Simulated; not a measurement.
# Er4InGe4Ir2, PBE: a self-consistent calculation at fixed positions

Program: an electronic-structure code (development build), plane waves with its own PAW datasets. The cell is a known structure type with other elements put in, then strained and with its atoms displaced. It was generated, and needn't be a real material.

## Input

Lengths are in Å, energies in eV and positions fractional. Keys for the starting density, mixing and convergence are left out.

```yaml
crystal:
  lattice:
    - [-0.009546, 4.215996, 0.005592]
    - [7.441628, -2.125451, 0.012452]
    - [2.130475, -0.013852, -6.581228]
  atoms:
    - { symbol: Er, position: [0.427299, 0.81737, 0.403593] }
    - { symbol: Er, position: [0.587072, 0.175965, 0.607449] }
    - { symbol: Er, position: [0.335637, 0.693965, 0.940006] }
    - { symbol: Er, position: [0.643725, 0.306196, 0.081048] }
    - { symbol: In, position: [0.035254, 0.02354, 0.984119] }
    - { symbol: Ge, position: [0.213628, 0.405647, 0.735835] }
    - { symbol: Ge, position: [0.793191, 0.594522, 0.283389] }
    - { symbol: Ge, position: [0.064942, 0.133089, 0.342279] }
    - { symbol: Ge, position: [0.941723, 0.864764, 0.671887] }
    - { symbol: Ir, position: [0.224238, 0.423852, 0.364964] }
    - { symbol: Ir, position: [0.787987, 0.569898, 0.642708] }
kpoints:
  mp_grid: { grid: [5, 3, 3], shift: [0.5, 0.0, 0.0] }
magnetization:
  spin_polarized: false
scf:
  occupations: { method: fermi_dirac }
  lower_state_search: "off"
hamiltonian:
  pseudopotentials: { kind: paw }
  xc: pbe
basis:
  ecutwfc: 420
```

## Result

- Free energy: -94999.1806 eV per cell, -8636.2891 eV per atom (its zero depends on the PAW datasets)
- Energy extrapolated to zero smearing: -94998.1134 eV per cell
- Valence electrons: 191
- k-points at the start of the run: 23
- Spin: not polarised

Electrons near each atom are the smooth valence density's integral over a sphere (radii in Å: Er 1.40, In 1.40, Ge 1.40, Ir 1.40). The spheres may overlap, only waves up to 11 Å⁻¹ are summed, and the values aren't ionic charges.

| Atom | Electrons |
|---|---|
| Er 1 | 20.17 |
| Er 2 | 20.19 |
| Er 3 | 20.12 |
| Er 4 | 20.14 |
| In 5 | 11.56 |
| Ge 6 | 13.44 |
| Ge 7 | 13.47 |
| Ge 8 | 13.57 |
| Ge 9 | 13.51 |
| Ir 10 | 16.43 |
| Ir 11 | 16.40 |

Long-wave Fourier components of the smooth valence density, as its integral over the cell times exp(-iG·r), in electrons:

| h k l | d, Å | Re | Im |
|---|---|---|---|
| 0 1 0 | 7.080 | -16.9 | -1.76 |
| 0 0 1 | 6.586 | -21.0 | 1.15 |
| 0 1 1 | 5.785 | -9.78 | 1.07 |
| 0 1 -1 | 4.221 | 2.46 | -3.09 |
| 1 -1 0 | 4.045 | -3.96 | -1.26 |
| 1 0 0 | 4.037 | -8.89 | -2.72 |
| 0 2 1 | 3.613 | -5.82 | 1.30 |
| 1 -1 -1 | 3.594 | -7.36 | -1.37 |
| 1 0 1 | 3.579 | -0.90 | -1.37 |
| 0 2 0 | 3.540 | -17.0 | -2.85 |
| 0 1 2 | 3.411 | -11.1 | 2.98 |
| 1 0 -1 | 3.319 | 2.19 | -7.49 |
| 1 -1 1 | 3.316 | 2.99 | -2.22 |
| 0 0 2 | 3.293 | 3.19 | 1.85 |

This state isn't known to be the ground state.
